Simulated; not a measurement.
# CsCdN3O6, a composed functional: a self-consistent calculation at fixed positions

Program: an electronic-structure code (development build), plane waves with its own PAW datasets. The cell is strained, with displaced atoms. It was generated, and needn't be a real material.

## Input

Lengths are in Å, energies in eV and positions fractional. Keys for the starting density, mixing and convergence are left out.

```yaml
crystal:
  lattice:
    - [5.608496, -0.086153, -0.162643]
    - [-0.086153, 5.421265, 0.044776]
    - [-0.162643, 0.044776, 5.550979]
  atoms:
    - { symbol: Cs, position: [0.996331, 0.002721, 0.993618] }
    - { symbol: Cd, position: [0.508504, 0.495866, 0.506155] }
    - { symbol: "N", position: [0.002163, 0.511481, 0.500929] }
    - { symbol: "N", position: [0.497834, 0.009161, 0.495076] }
    - { symbol: "N", position: [0.496368, 0.49281, 0.99934] }
    - { symbol: O, position: [0.99157, 0.237657, 0.500687] }
    - { symbol: O, position: [0.996938, 0.762559, 0.501301] }
    - { symbol: O, position: [0.494329, 0.995964, 0.247231] }
    - { symbol: O, position: [0.498974, 0.007686, 0.75691] }
    - { symbol: O, position: [0.236, 0.491892, 0.005307] }
    - { symbol: O, position: [0.75613, 0.484432, 0.016212] }
kpoints:
  mp_grid: { grid: [3, 4, 3], shift: [0.0, 0.0, 0.5] }
magnetization:
  spin_polarized: false
scf:
  occupations: { method: fermi_dirac }
  lower_state_search: "off"
hamiltonian:
  pseudopotentials: { kind: paw }
  xc: { exchange: rpbe, correlation: pbe }
basis:
  ecutwfc: 420
```

## Result

- Free energy: -18492.1334 eV per cell, -1681.1030 eV per atom (its zero depends on the PAW datasets)
- Energy extrapolated to zero smearing: -18491.8767 eV per cell
- Valence electrons: 80
- k-points at the start of the run: 19
- Spin: not polarised

Electrons near each atom are the smooth valence density's integral over a sphere (radii in Å: Cs 1.40, Cd 1.40, N 1.02, O 0.95). The spheres may overlap, only waves up to 11 Å⁻¹ are summed, and the values aren't ionic charges.

| Atom | Electrons |
|---|---|
| Cs 1 | 6.74 |
| Cd 2 | 18.47 |
| N 3 | 5.03 |
| N 4 | 5.05 |
| N 5 | 4.87 |
| O 6 | 5.47 |
| O 7 | 5.63 |
| O 8 | 5.60 |
| O 9 | 5.50 |
| O 10 | 5.50 |
| O 11 | 5.51 |

Long-wave Fourier components of the smooth valence density, as its integral over the cell times exp(-iG·r), in electrons:

| h k l | d, Å | Re | Im |
|---|---|---|---|
| 1 0 0 | 5.599 | -14.7 | 1.02 |
| 0 0 1 | 5.543 | -15.0 | 0.20 |
| 0 1 0 | 5.419 | -14.5 | -1.68 |
| 1 0 -1 | 4.059 | 6.83 | -0.74 |
| 1 -1 0 | 3.955 | 6.28 | -1.79 |
| 0 1 1 | 3.904 | 6.28 | -0.45 |
| 0 1 -1 | 3.846 | 5.60 | -0.63 |
| 1 1 0 | 3.836 | 6.95 | 0.25 |
| 1 0 1 | 3.830 | 6.80 | -1.39 |
| 1 -1 -1 | 3.301 | -2.16 | 0.74 |
| 1 1 -1 | 3.198 | -1.52 | -0.72 |
| 1 -1 1 | 3.143 | -2.50 | 2.48 |
| 1 1 1 | 3.112 | -3.18 | 0.87 |
| 2 0 0 | 2.800 | 32.1 | -0.62 |

This state isn't known to be the ground state.
